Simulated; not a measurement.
# Sr2H9NRh2GeCu, PBE +U: a self-consistent calculation at fixed positions

Program: an electronic-structure code (development build), plane waves with its own PAW datasets. The cell is a stack of two films. It was generated, and needn't be a real material.

## Input

Lengths are in Å, energies in eV and positions fractional. Keys for the starting density, mixing and convergence are left out.

```yaml
crystal:
  lattice:
    - [3.829077, -0.005122, -0.00949]
    - [0.008276, -6.202852, 0.045228]
    - [-0.020709, -0.061081, 8.452799]
  atoms:
    - { symbol: Sr, position: [0.853636, 0.485927, 0.492098] }
    - { symbol: Sr, position: [0.837409, 0.000362, 0.271916] }
    - { symbol: H, position: [0.823459, 0.594838, 0.184425] }
    - { symbol: H, position: [0.844771, 0.094635, 0.58347] }
    - { symbol: H, position: [0.838719, 0.313019, 0.062912] }
    - { symbol: "N", position: [0.845571, 0.497331, 0.061007] }
    - { symbol: H, position: [0.34228, 0.965709, 0.059451] }
    - { symbol: H, position: [0.33871, 0.775413, 0.418787] }
    - { symbol: H, position: [0.348666, 0.271636, 0.360088] }
    - { symbol: H, position: [0.363647, 0.805313, 0.063218] }
    - { symbol: H, position: [0.344698, 0.848426, 0.503767] }
    - { symbol: H, position: [0.345469, 0.351101, 0.263626] }
    - { symbol: Rh, position: [0.846082, 0.032792, 0.815976] }
    - { symbol: Rh, position: [0.858099, 0.539182, 0.816962] }
    - { symbol: Ge, position: [0.355073, 0.284086, 0.823572] }
    - { symbol: Cu, position: [0.353889, 0.786262, 0.822868] }
kpoints:
  mp_grid: { grid: [5, 3, 2], shift: [0.5, 0.5, 0.5] }
magnetization:
  spin_polarized: false
scf:
  occupations: { method: fermi_dirac }
  lower_state_search: "off"
hamiltonian:
  pseudopotentials: { kind: paw }
  xc: pbe
  hubbard:
    projectors: all-electron-ortho-atomic
    sites: [{ species: Cu, l: d, u_eff: 5.99 }]
basis:
  ecutwfc: 420
```

## Result

- Free energy: -31336.0155 eV per cell, -1958.5010 eV per atom (its zero depends on the PAW datasets)
- Energy extrapolated to zero smearing: -31335.9329 eV per cell
- Valence electrons: 101
- k-points at the start of the run: 15
- Spin: not polarised

Electrons near each atom are the smooth valence density's integral over a sphere (radii in Å: Sr 1.40, H 0.66, N 1.02, Rh 1.40, Ge 1.40, Cu 1.40). The spheres may overlap, only waves up to 11 Å⁻¹ are summed, and the values aren't ionic charges.

| Atom | Electrons |
|---|---|
| Sr 1 | 8.13 |
| Sr 2 | 8.04 |
| H 3 | 0.70 |
| H 4 | 0.58 |
| H 5 | 0.78 |
| N 6 | 4.86 |
| H 7 | 0.62 |
| H 8 | 0.74 |
| H 9 | 0.69 |
| H 10 | 0.59 |
| H 11 | 0.66 |
| H 12 | 0.62 |
| Rh 13 | 16.23 |
| Rh 14 | 16.43 |
| Ge 15 | 13.03 |
| Cu 16 | 18.77 |

Eigenvalues of the Hubbard occupation matrices (for one spin):

- Cu 16 3d: 0.96 0.98 0.99 0.99 1.00

Long-wave Fourier components of the smooth valence density, as its integral over the cell times exp(-iG·r), in electrons:

| h k l | d, Å | Re | Im |
|---|---|---|---|
| 0 0 1 | 8.452 | 21.2 | 43.2 |
| 0 1 0 | 6.202 | -2.29 | 4.98 |
| 0 1 1 | 5.035 | -3.39 | 0.68 |
| 0 1 -1 | 4.966 | 7.08 | 5.40 |
| 0 0 2 | 4.226 | -29.8 | 39.7 |
| 1 0 0 | 3.829 | 6.28 | 10.3 |
| 0 1 2 | 3.516 | -15.9 | 1.29 |
| 1 0 -1 | 3.494 | -8.17 | 1.01 |
| 1 0 1 | 3.481 | 2.89 | -6.59 |
| 0 1 -2 | 3.469 | -7.98 | -6.68 |
| 1 1 0 | 3.262 | 0.95 | -7.71 |
| 1 -1 0 | 3.254 | -9.71 | -0.30 |
| 0 2 0 | 3.101 | 9.17 | 3.29 |
| 1 -1 -1 | 3.049 | -1.77 | 6.58 |

This state isn't known to be the ground state.
